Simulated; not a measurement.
# Sr2Cu6Ge5Sn, PBE +U: a self-consistent calculation at fixed positions

Program: an electronic-structure code (development build), plane waves with its own PAW datasets. The cell is a crystal's, with a point defect. It was generated, and needn't be a real material.

## Input

Lengths are in Å, energies in eV and positions fractional. Keys for the starting density, mixing and convergence are left out.

```yaml
crystal:
  lattice:
    - [0.00919, 4.278581, -0.019547]
    - [4.278893, 0.00919, 0.047321]
    - [2.002352, 2.202415, -12.970885]
  atoms:
    - { symbol: Sr, position: [0.345565, 0.402366, 0.299934] }
    - { symbol: Sr, position: [0.685715, 0.672107, 0.703285] }
    - { symbol: Cu, position: [0.001403, 0.50035, 0.914702], spin: 1.0 }
    - { symbol: Cu, position: [0.554826, 0.073595, 0.892994], spin: 1.0 }
    - { symbol: Cu, position: [0.892046, 0.450014, 0.108446], spin: 1.0 }
    - { symbol: Cu, position: [0.391658, 0.95488, 0.134142], spin: 1.0 }
    - { symbol: Cu, position: [0.730175, 0.280393, 0.492273], spin: 1.0 }
    - { symbol: Cu, position: [0.24097, 0.790934, 0.495247], spin: 1.0 }
    - { symbol: Ge, position: [0.554947, 0.458436, 0.971043] }
    - { symbol: Ge, position: [0.096008, 0.116109, 0.776885] }
    - { symbol: Ge, position: [0.960366, 0.849387, 0.217283] }
    - { symbol: Ge, position: [0.145944, 0.251788, 0.609124] }
    - { symbol: Ge, position: [0.832081, 0.762037, 0.399452] }
    - { symbol: Sn, position: [0.940493, 0.901809, 0.011948] }
kpoints:
  mp_grid: { grid: [4, 4, 2], shift: [0.5, 0.0, 0.5] }
magnetization:
  spin_polarized: true
scf:
  occupations: { method: fermi_dirac, width: 0.039 }
hamiltonian:
  pseudopotentials: { kind: paw }
  xc: pbe
  hubbard:
    sites: [{ species: Cu, l: d, u_eff: 1.59 }]
    projectors: all-electron-ortho-atomic
basis:
  ecutwfc: 420
```

## Result

- Free energy: -74332.5907 eV per cell, -5309.4708 eV per atom (its zero depends on the PAW datasets)
- Energy extrapolated to zero smearing: -74332.5807 eV per cell
- Valence electrons: 218
- k-points at the start of the run: 16
- Spin: collinear, with every site's spin moment under 0.01 μB

Electrons near each atom are the smooth valence density's integral over a sphere (radii in Å: Sr 1.40, Cu 1.40, Ge 1.40, Sn 1.40). The spheres may overlap, only waves up to 11 Å⁻¹ are summed, and the values aren't ionic charges.

| Atom | Electrons |
|---|---|
| Sr 1 | 8.19 |
| Sr 2 | 8.16 |
| Cu 3 | 19.48 |
| Cu 4 | 19.07 |
| Cu 5 | 19.03 |
| Cu 6 | 19.01 |
| Cu 7 | 18.59 |
| Cu 8 | 18.57 |
| Ge 9 | 13.98 |
| Ge 10 | 13.24 |
| Ge 11 | 13.65 |
| Ge 12 | 13.26 |
| Ge 13 | 13.25 |
| Sn 14 | 12.86 |

Long-wave Fourier components of the smooth valence density, as its integral over the cell times exp(-iG·r), in electrons:

| h k l | d, Å | Re | Im |
|---|---|---|---|
| 0 0 1 | 12.982 | 25.0 | -3.82 |
| 0 0 2 | 6.491 | 42.9 | 2.42 |
| 0 0 3 | 4.327 | -34.6 | 5.18 |
| 0 1 0 | 4.236 | 4.46 | -1.37 |
| 1 0 1 | 4.228 | 4.58 | 9.66 |
| 1 0 0 | 4.215 | 25.5 | 10.7 |
| 0 1 1 | 4.206 | 23.8 | -3.87 |
| 0 1 -1 | 3.869 | -29.6 | -3.13 |
| 1 0 2 | 3.849 | -19.4 | 6.25 |
| 1 0 -1 | 3.821 | -6.06 | 12.7 |
| 0 1 2 | 3.802 | -18.7 | -7.77 |
| 0 1 -2 | 3.338 | -15.7 | 3.15 |
| 1 0 3 | 3.317 | 13.7 | 1.13 |
| 1 0 -2 | 3.287 | 10.5 | 22.4 |

This state isn't known to be the ground state.
